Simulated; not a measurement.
# Zr4Ag8, PBE with spin-orbit coupling: a self-consistent calculation at fixed positions

Program: an electronic-structure code (development build), plane waves with its own PAW datasets. The cell is a known structure type with other elements put in, then strained and with its atoms displaced. It was generated, and needn't be a real material.

## Input

Lengths are in Å, energies in eV and positions fractional. Keys for the starting density, mixing and convergence are left out.

```yaml
crystal:
  lattice:
    - [5.839045, -0.045617, -0.020564]
    - [-2.959028, 5.077384, 0.079467]
    - [-0.033587, 0.130484, 9.310191]
  atoms:
    - { symbol: Zr, position: [0.347554, 0.659429, 0.07072] }
    - { symbol: Zr, position: [0.677216, 0.325249, 0.547583] }
    - { symbol: Zr, position: [0.30103, 0.654835, 0.454098] }
    - { symbol: Zr, position: [0.643779, 0.307199, 0.925283] }
    - { symbol: Ag, position: [0.81968, 0.679373, 0.249657] }
    - { symbol: Ag, position: [0.158602, 0.849117, 0.734199] }
    - { symbol: Ag, position: [0.35177, 0.219871, 0.214005] }
    - { symbol: Ag, position: [0.192997, 0.326019, 0.746266] }
    - { symbol: Ag, position: [0.855586, 0.180752, 0.245345] }
    - { symbol: Ag, position: [0.722262, 0.826871, 0.759472] }
    - { symbol: Ag, position: [0.001699, 0.007713, 0.979209] }
    - { symbol: Ag, position: [0.980188, 0.982105, 0.497941] }
kpoints:
  mp_grid: { grid: [4, 4, 2], shift: [0.5, 0.0, 0.0] }
magnetization:
  noncollinear: true
  spin_orbit: true
scf:
  occupations: { method: fermi_dirac, width: 0.1447 }
hamiltonian:
  pseudopotentials: { kind: paw_fr }
  xc: pbe
basis:
  ecutwfc: 420
```

## Result

- Free energy: -77478.5332 eV per cell, -6456.5444 eV per atom (its zero depends on the PAW datasets)
- Energy extrapolated to zero smearing: -77477.9340 eV per cell
- Valence electrons: 200
- k-points at the start of the run: 16
- Spin: spinor wavefunctions, with every site's spin moment under 0.01 μB

Electrons near each atom are the smooth valence density's integral over a sphere (radii in Å: Zr 1.40, Ag 1.40). The spheres may overlap, only waves up to 11 Å⁻¹ are summed, and the values aren't ionic charges.

| Atom | Electrons |
|---|---|
| Zr 1 | 9.70 |
| Zr 2 | 9.71 |
| Zr 3 | 9.71 |
| Zr 4 | 9.70 |
| Ag 5 | 18.03 |
| Ag 6 | 18.15 |
| Ag 7 | 18.06 |
| Ag 8 | 18.08 |
| Ag 9 | 18.02 |
| Ag 10 | 18.19 |
| Ag 11 | 18.14 |
| Ag 12 | 18.07 |

Long-wave Fourier components of the smooth valence density, as its integral over the cell times exp(-iG·r), in electrons:

| h k l | d, Å | Re | Im |
|---|---|---|---|
| 0 0 1 | 9.307 | 2.01 | 2.82 |
| 1 -1 0 | 5.090 | 45.6 | -1.82 |
| 0 1 0 | 5.053 | 27.8 | -3.25 |
| 1 0 0 | 5.022 | 33.8 | 2.73 |
| 0 0 2 | 4.654 | -37.2 | -5.32 |
| 1 -1 -1 | 4.503 | 11.8 | -4.67 |
| 0 1 1 | 4.493 | -14.8 | 2.47 |
| 1 0 1 | 4.434 | 10.4 | 3.41 |
| 1 -1 1 | 4.429 | 0.35 | 5.78 |
| 1 0 -1 | 4.405 | -22.1 | -7.09 |
| 0 1 -1 | 4.390 | 18.7 | -15.5 |
| 0 1 2 | 3.471 | 4.34 | 4.33 |
| 1 -1 -2 | 3.469 | -5.92 | 1.50 |
| 1 0 2 | 3.427 | -9.06 | 3.43 |

A later search on this cell and these settings reached a state 15 meV per atom lower, so the state above isn't the ground state.
